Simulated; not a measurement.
# Ba2Ti2O6, r2SCAN +U: a self-consistent calculation at fixed positions

Program: an electronic-structure code (development build), plane waves with its own PAW datasets. The cell matches entry 1559964 of the Crystallography Open Database, at 0.971 times its volume per atom.

## Input

Lengths are in Å, energies in eV and positions fractional. Keys for the starting density, mixing and convergence are left out.

```yaml
crystal:
  lattice:
    - [3.95099958, 3.95099958, 0.0]
    - [0.0, 3.95099958, 3.98322754]
    - [3.95099958, 0.0, 3.98322754]
  atoms:
    - { symbol: Ba, position: [0.0, 0.0, 0.0] }
    - { symbol: Ba, position: [0.5, 0.5, 0.5] }
    - { symbol: Ti, position: [0.239, 0.261, 0.261] }
    - { symbol: Ti, position: [0.739, 0.761, 0.761] }
    - { symbol: O, position: [0.0105, 0.4895, 0.4895] }
    - { symbol: O, position: [0.5105, 0.9895, 0.9895] }
    - { symbol: O, position: [0.006, 0.994, 0.494] }
    - { symbol: O, position: [0.506, 0.494, 0.994] }
    - { symbol: O, position: [0.006, 0.494, 0.994] }
    - { symbol: O, position: [0.506, 0.994, 0.494] }
kpoints:
  mp_grid: { grid: [4, 4, 4], shift: [0.0, 0.5, 0.5] }
magnetization:
  spin_polarized: true
scf:
  occupations: { method: gaussian, width: 0.0115 }
hamiltonian:
  pseudopotentials: { kind: paw }
  xc: r2scan
  hubbard:
    projectors: all-electron-ortho-atomic
    sites: [{ species: Ti, l: d, u: 4.37, j: 0.77 }]
basis:
  ecutwfc: 500
```

## Result

- Free energy: -20361.3884 eV per cell, -2036.1388 eV per atom (its zero depends on the PAW datasets)
- Energy extrapolated to zero smearing: -20361.3884 eV per cell
- Valence electrons: 80
- k-points at the start of the run: 11
- Spin: collinear, with every site's spin moment under 0.01 μB

Electrons near each atom are the smooth valence density's integral over a sphere (radii in Å: Ba 1.40, Ti 1.40, O 0.95). The spheres may overlap, only waves up to 11 Å⁻¹ are summed, and the values aren't ionic charges.

| Atom | Electrons |
|---|---|
| Ba 1 | 7.46 |
| Ba 2 | 7.46 |
| Ti 3 | 11.86 |
| Ti 4 | 11.86 |
| O 5 | 5.80 |
| O 6 | 5.80 |
| O 7 | 5.79 |
| O 8 | 5.79 |
| O 9 | 5.79 |
| O 10 | 5.79 |

Long-wave Fourier components of the smooth valence density, as its integral over the cell times exp(-iG·r), in electrons:

| h k l | d, Å | Re | Im |
|---|---|---|---|
| 0 1 1 | 3.983 | -16.9 | 2.20 |
| 1 0 1 | 3.951 | -16.9 | 0.00 |
| 1 1 0 | 3.951 | -16.9 | 0.00 |
| 1 0 -1 | 2.805 | 10.6 | 3.06 |
| 1 1 2 | 2.805 | 10.6 | -3.06 |
| 1 2 1 | 2.805 | 10.6 | -3.06 |
| 1 -1 0 | 2.805 | 10.6 | 3.06 |
| 0 1 -1 | 2.794 | 10.6 | 0.00 |
| 2 1 1 | 2.794 | 10.6 | 0.00 |
| 0 0 2 | 2.287 | 14.1 | 3.64 |
| 2 0 0 | 2.287 | 14.1 | -3.64 |
| 2 2 2 | 2.287 | 14.1 | 3.64 |
| 0 2 0 | 2.287 | 14.1 | 3.64 |
| 0 2 2 | 1.992 | 28.8 | 0.93 |

This state isn't known to be the ground state.
